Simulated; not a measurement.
# ON, r2SCAN: a self-consistent calculation at fixed positions

Program: an electronic-structure code (development build), plane waves with its own PAW datasets. The system is an isolated atom, molecule or cluster in a periodic box.

## Input

Lengths are in Å, energies in eV and positions fractional. Keys for the starting density, mixing and convergence are left out.

```yaml
crystal:
  lattice:
    - [11.152828, 0.0, 0.0]
    - [0.0, 12.02792, 0.0]
    - [0.0, 0.0, 10.777524]
  atoms:
    - { symbol: O, position: [0.473438268, 0.456480686, 0.489095152] }
    - { symbol: "N", position: [0.526561732, 0.543519314, 0.510904848], spin: 1.0 }
kpoints:
  mp_grid: { grid: [1, 1, 1], shift: [0.0, 0.0, 0.0] }
magnetization:
  spin_polarized: true
scf:
  occupations: { method: methfessel_paxton, width: 0.1369 }
hamiltonian:
  pseudopotentials: { kind: paw }
  xc: r2scan
basis:
  ecutwfc: 500
```

## Result

- Free energy: -949.5519 eV per cell, -474.7759 eV per atom (its zero depends on the PAW datasets)
- Energy extrapolated to zero smearing: -949.5519 eV per cell
- Valence electrons: 11
- k-points at the start of the run: 1
- Spin: collinear
- Total spin moment of the cell: about 1.0 μB

Electrons near each atom are the smooth valence density's integral over a sphere (radii in Å: O 0.95, N 1.02). The spheres may overlap, only waves up to 11 Å⁻¹ are summed, and the values aren't ionic charges. The spin moments are the program's own, from other spheres that don't overlap.

| Atom | Electrons | Spin moment, μB |
|---|---|---|
| O 1 | 5.85 | 0.19 |
| N 2 | 5.14 | 0.30 |

Long-wave Fourier components of the smooth valence density, as its integral over the cell times exp(-iG·r), in electrons:

| h k l | d, Å | Re | Im |
|---|---|---|---|
| 0 1 0 | 12.028 | -10.3 | -0.28 |
| 1 0 0 | 11.153 | -10.5 | -0.17 |
| 0 0 1 | 10.777 | -10.6 | -0.07 |
| 1 1 0 | 8.178 | 9.36 | 0.45 |
| 1 -1 0 | 8.178 | 10.3 | -0.11 |
| 0 1 1 | 8.027 | 9.76 | 0.35 |
| 0 1 -1 | 8.027 | 10.2 | 0.21 |
| 1 0 1 | 7.750 | 10.0 | 0.24 |
| 1 0 -1 | 7.750 | 10.3 | 0.10 |
| 1 1 1 | 6.515 | -8.74 | -0.52 |
| 1 1 -1 | 6.515 | -9.38 | -0.38 |
| 1 -1 1 | 6.515 | -10.0 | 0.04 |
| 1 -1 -1 | 6.515 | -9.91 | 0.18 |
| 0 2 0 | 6.014 | 8.40 | 0.56 |

This state isn't known to be the ground state.
